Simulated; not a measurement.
# CoV3, r2SCAN with spin-orbit coupling: a self-consistent calculation at fixed positions

Program: an electronic-structure code (development build), plane waves with its own PAW datasets. The cell is a known structure type with other elements put in, at an estimated volume. It was generated, and needn't be a real material.

## Input

Lengths are in Å, energies in eV and positions fractional. Keys for the starting density, mixing and convergence are left out.

```yaml
crystal:
  lattice:
    - [4.552801, 0.0, 0.0]
    - [0.0, 4.552801, 0.0]
    - [0.0, 0.0, 4.552801]
  atoms:
    - { symbol: Co, position: [0.0, 0.0, 0.0], spin: 3, spin_axis: [0.0, 0.0, 1.0] }
    - { symbol: V, position: [0.5, 0.0, 0.5], spin: 2, spin_axis: [0.0, 0.0, 1.0] }
    - { symbol: V, position: [0.0, 0.5, 0.5], spin: 2, spin_axis: [0.0, 0.0, 1.0] }
    - { symbol: V, position: [0.5, 0.5, 0.0], spin: 2, spin_axis: [0.0, 0.0, 1.0] }
kpoints:
  mp_grid: { grid: [4, 4, 4], shift: [0.5, 0.5, 0.5] }
magnetization:
  noncollinear: true
  spin_orbit: true
scf:
  occupations: { method: gaussian, width: 0.1379 }
hamiltonian:
  pseudopotentials: { kind: paw_fr }
  xc: r2scan
basis:
  ecutwfc: 500
```

## Result

- Free energy: -13873.4946 eV per cell, -3468.3736 eV per atom (its zero depends on the PAW datasets)
- Energy extrapolated to zero smearing: -13873.4768 eV per cell
- Valence electrons: 56
- k-points at the start of the run: 6
- Spin: spinor wavefunctions
- Total spin moment of the cell: about (0.0, 0.0, 1.5) μB

Electrons near each atom are the smooth valence density's integral over a sphere (radii in Å: Co 1.39, V 1.40). The spheres may overlap, only waves up to 11 Å⁻¹ are summed, and the values aren't ionic charges. The spin moments are the program's own, under a smooth weight round each atom that overlaps its neighbours', so an atom can show some of a neighbour's spin and they needn't add up to the total.

| Atom | Electrons | Spin moment (x, y, z), μB |
|---|---|---|
| Co 1 | 15.89 | 0.00, 0.00, -1.91 |
| V 2 | 11.58 | 0.00, 0.00, 2.41 |
| V 3 | 11.58 | 0.00, 0.00, 2.41 |
| V 4 | 11.56 | 0.00, 0.00, -2.19 |

Long-wave Fourier components of the smooth valence density, as its integral over the cell times exp(-iG·r), in electrons:

| h k l | d, Å | Re | Im |
|---|---|---|---|
| 0 0 1 | 4.553 | 4.36 | 0.00 |
| 0 1 0 | 4.553 | 4.24 | 0.00 |
| 1 0 0 | 4.553 | 4.24 | 0.00 |
| 0 1 1 | 3.219 | 4.36 | 0.00 |
| 0 1 -1 | 3.219 | 4.36 | 0.00 |
| 1 0 1 | 3.219 | 4.36 | 0.00 |
| 1 0 -1 | 3.219 | 4.36 | 0.00 |
| 1 1 0 | 3.219 | 4.22 | 0.00 |
| 1 -1 0 | 3.219 | 4.22 | 0.00 |
| 1 1 1 | 2.629 | 34.0 | 0.00 |
| 1 1 -1 | 2.629 | 34.0 | 0.00 |
| 1 -1 1 | 2.629 | 34.0 | 0.00 |
| 1 -1 -1 | 2.629 | 34.0 | 0.00 |
| 0 0 2 | 2.276 | 30.2 | 0.00 |

This state isn't known to be the ground state.
